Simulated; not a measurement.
# NaFeO2, HSE06: a self-consistent calculation at fixed positions

Program: an electronic-structure code (development build), plane waves with its own PAW datasets. The cell is strained, with displaced atoms. It was generated, and needn't be a real material.

## Input

Lengths are in Å, energies in eV and positions fractional. Keys for the starting density, mixing and convergence are left out.

```yaml
crystal:
  lattice:
    - [0.799237, -2.844406, -0.092547]
    - [0.081403, 1.474729, -2.529282]
    - [4.855101, 2.892957, -0.054338]
  atoms:
    - { symbol: Na, position: [0.963445, 0.971163, 0.005924] }
    - { symbol: Fe, position: [0.491594, 0.500385, 0.504337], spin: 4.0 }
    - { symbol: O, position: [0.214107, 0.761573, 0.670908] }
    - { symbol: O, position: [0.77313, 0.232932, 0.342835] }
kpoints:
  mp_grid: { grid: [7, 7, 4], shift: [0, 0, 0] }
magnetization:
  spin_polarized: true
scf:
  occupations: { method: fermi_dirac }
hamiltonian:
  pseudopotentials: { kind: paw }
  xc: hse06
basis:
  ecutwfc: 420
```

## Result

- Free energy: -7100.9386 eV per cell, -1775.2347 eV per atom (its zero depends on the PAW datasets)
- Energy extrapolated to zero smearing: -7100.9386 eV per cell
- Valence electrons: 37
- k-points at the start of the run: 99
- Spin: collinear
- Total spin moment of the cell: about 5.0 μB

Electrons near each atom are the smooth valence density's integral over a sphere (radii in Å: Na 1.40, Fe 1.40, O 0.95). The spheres may overlap, only waves up to 11 Å⁻¹ are summed, and the values aren't ionic charges. The spin moments are the program's own, from other spheres that don't overlap.

| Atom | Electrons | Spin moment, μB |
|---|---|---|
| Na 1 | 8.41 | 0.01 |
| Fe 2 | 16.54 | 3.92 |
| O 3 | 5.85 | 0.30 |
| O 4 | 5.86 | 0.30 |

Long-wave Fourier components of the smooth valence density, as its integral over the cell times exp(-iG·r), in electrons:

| h k l | d, Å | Re | Im |
|---|---|---|---|
| 0 0 1 | 5.347 | -11.8 | 0.34 |
| 0 0 2 | 2.673 | 12.7 | -0.69 |
| 1 0 0 | 2.609 | -2.61 | 0.95 |
| 0 1 0 | 2.563 | -3.31 | 1.16 |
| 0 1 1 | 2.516 | 8.89 | 0.78 |
| 1 0 -1 | 2.499 | 8.42 | 1.80 |
| 1 -1 -1 | 2.485 | -1.70 | -0.16 |
| 1 -1 0 | 2.371 | 8.31 | 0.66 |
| 1 0 1 | 2.216 | 20.1 | 1.31 |
| 1 -1 -2 | 2.152 | 19.1 | 2.18 |
| 0 1 -1 | 2.149 | 19.9 | 1.77 |
| 0 1 2 | 2.069 | 2.16 | 0.71 |
| 1 0 -2 | 2.027 | 1.54 | 1.32 |
| 1 -1 1 | 1.947 | 1.35 | -0.26 |

This state isn't known to be the ground state. A hybrid can settle in a wrong state on a partly filled d or f shell, so these values are doubtful.
